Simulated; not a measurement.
# Ge8Ti7MnGd8, a composed functional: a self-consistent calculation at fixed positions

Program: an electronic-structure code (development build), plane waves with its own PAW datasets. The cell is a crystal's, with a point defect. It was generated, and needn't be a real material.

## Input

Lengths are in Å, energies in eV and positions fractional. Keys for the starting density, mixing and convergence are left out.

```yaml
crystal:
  lattice:
    - [0.01246, 8.298883, -0.034489]
    - [8.369167, 0.01246, -0.076224]
    - [2.167216, 2.110327, -7.804981]
  atoms:
    - { symbol: Ge, position: [0.053399, 0.05818, 0.720852] }
    - { symbol: Ge, position: [0.079656, 0.56383, 0.7216] }
    - { symbol: Ge, position: [0.555963, 0.065654, 0.722102] }
    - { symbol: Ge, position: [0.582052, 0.574385, 0.725064] }
    - { symbol: Ge, position: [0.429088, 0.444567, 0.261229] }
    - { symbol: Ge, position: [0.422985, 0.938893, 0.257694] }
    - { symbol: Ge, position: [0.919062, 0.422128, 0.294275] }
    - { symbol: Ge, position: [0.937762, 0.929631, 0.266167] }
    - { symbol: Ti, position: [0.241599, 0.994296, 0.996147] }
    - { symbol: Mn, position: [0.248243, 0.503228, 0.012581] }
    - { symbol: Ti, position: [0.751597, 0.027227, 0.98981] }
    - { symbol: Ti, position: [0.746947, 0.489272, 0.014095] }
    - { symbol: Ti, position: [0.998001, 0.247539, 0.002431] }
    - { symbol: Ti, position: [0.003491, 0.753951, 0.986154] }
    - { symbol: Ti, position: [0.503778, 0.262974, 0.990025] }
    - { symbol: Ti, position: [0.484827, 0.748617, 0.002948] }
    - { symbol: Gd, position: [0.164817, 0.163905, 0.331118] }
    - { symbol: Gd, position: [0.168095, 0.66084, 0.337284] }
    - { symbol: Gd, position: [0.677811, 0.156472, 0.337141] }
    - { symbol: Gd, position: [0.681049, 0.663913, 0.337437] }
    - { symbol: Gd, position: [0.324915, 0.341241, 0.680655] }
    - { symbol: Gd, position: [0.309555, 0.823921, 0.67158] }
    - { symbol: Gd, position: [0.829522, 0.320828, 0.679941] }
    - { symbol: Gd, position: [0.840159, 0.819974, 0.666632] }
kpoints:
  mp_grid: { grid: [3, 3, 3], shift: [0.0, 0.5, 0.0] }
magnetization:
  spin_polarized: false
scf:
  occupations: { method: fermi_dirac }
  lower_state_search: "off"
hamiltonian:
  pseudopotentials: { kind: paw }
  xc:
    exchange: { pbe: { weight: 1.0, kappa: 0.913, mu: 0.2419 } }
    correlation: lda
basis:
  ecutwfc: 420
```

## Result

- Free energy: -131826.7406 eV per cell, -5492.7809 eV per atom (its zero depends on the PAW datasets)
- Energy extrapolated to zero smearing: -131825.4947 eV per cell
- Valence electrons: 355
- k-points at the start of the run: 14
- Spin: not polarised

Electrons near each atom are the smooth valence density's integral over a sphere (radii in Å: Ge 1.40, Ti 1.40, Mn 1.40, Gd 1.40). The spheres may overlap, only waves up to 11 Å⁻¹ are summed, and the values aren't ionic charges.

| Atom | Electrons |
|---|---|
| Ge 1 | 13.18 |
| Ge 2 | 13.19 |
| Ge 3 | 13.07 |
| Ge 4 | 13.11 |
| Ge 5 | 13.09 |
| Ge 6 | 13.10 |
| Ge 7 | 13.11 |
| Ge 8 | 13.16 |
| Ti 9 | 10.77 |
| Mn 10 | 14.22 |
| Ti 11 | 10.75 |
| Ti 12 | 10.75 |
| Ti 13 | 10.77 |
| Ti 14 | 10.73 |
| Ti 15 | 10.74 |
| Ti 16 | 10.68 |
| Gd 17 | 15.91 |
| Gd 18 | 15.93 |
| Gd 19 | 15.92 |
| Gd 20 | 15.90 |
| Gd 21 | 15.92 |
| Gd 22 | 15.95 |
| Gd 23 | 15.96 |
| Gd 24 | 15.93 |

Long-wave Fourier components of the smooth valence density, as its integral over the cell times exp(-iG·r), in electrons:

| h k l | d, Å | Re | Im |
|---|---|---|---|
| 0 1 0 | 8.044 | -4.48 | 0.21 |
| 1 0 0 | 8.002 | 6.62 | -4.39 |
| 0 0 1 | 7.776 | 12.3 | 2.04 |
| 0 1 1 | 6.571 | -3.09 | -2.96 |
| 1 0 1 | 6.505 | -4.47 | -4.97 |
| 1 -1 0 | 5.884 | -2.71 | 2.48 |
| 1 1 1 | 5.552 | 1.18 | 3.81 |
| 1 1 0 | 5.483 | 11.1 | 4.07 |
| 1 0 -1 | 4.958 | -5.58 | -7.20 |
| 0 1 -1 | 4.949 | -1.06 | -3.66 |
| 1 -1 -1 | 4.708 | -2.27 | 4.08 |
| 1 -1 1 | 4.676 | 1.55 | 2.39 |
| 0 2 1 | 4.059 | 6.66 | -2.63 |
| 0 2 0 | 4.022 | 10.9 | -4.35 |

This state isn't known to be the ground state.
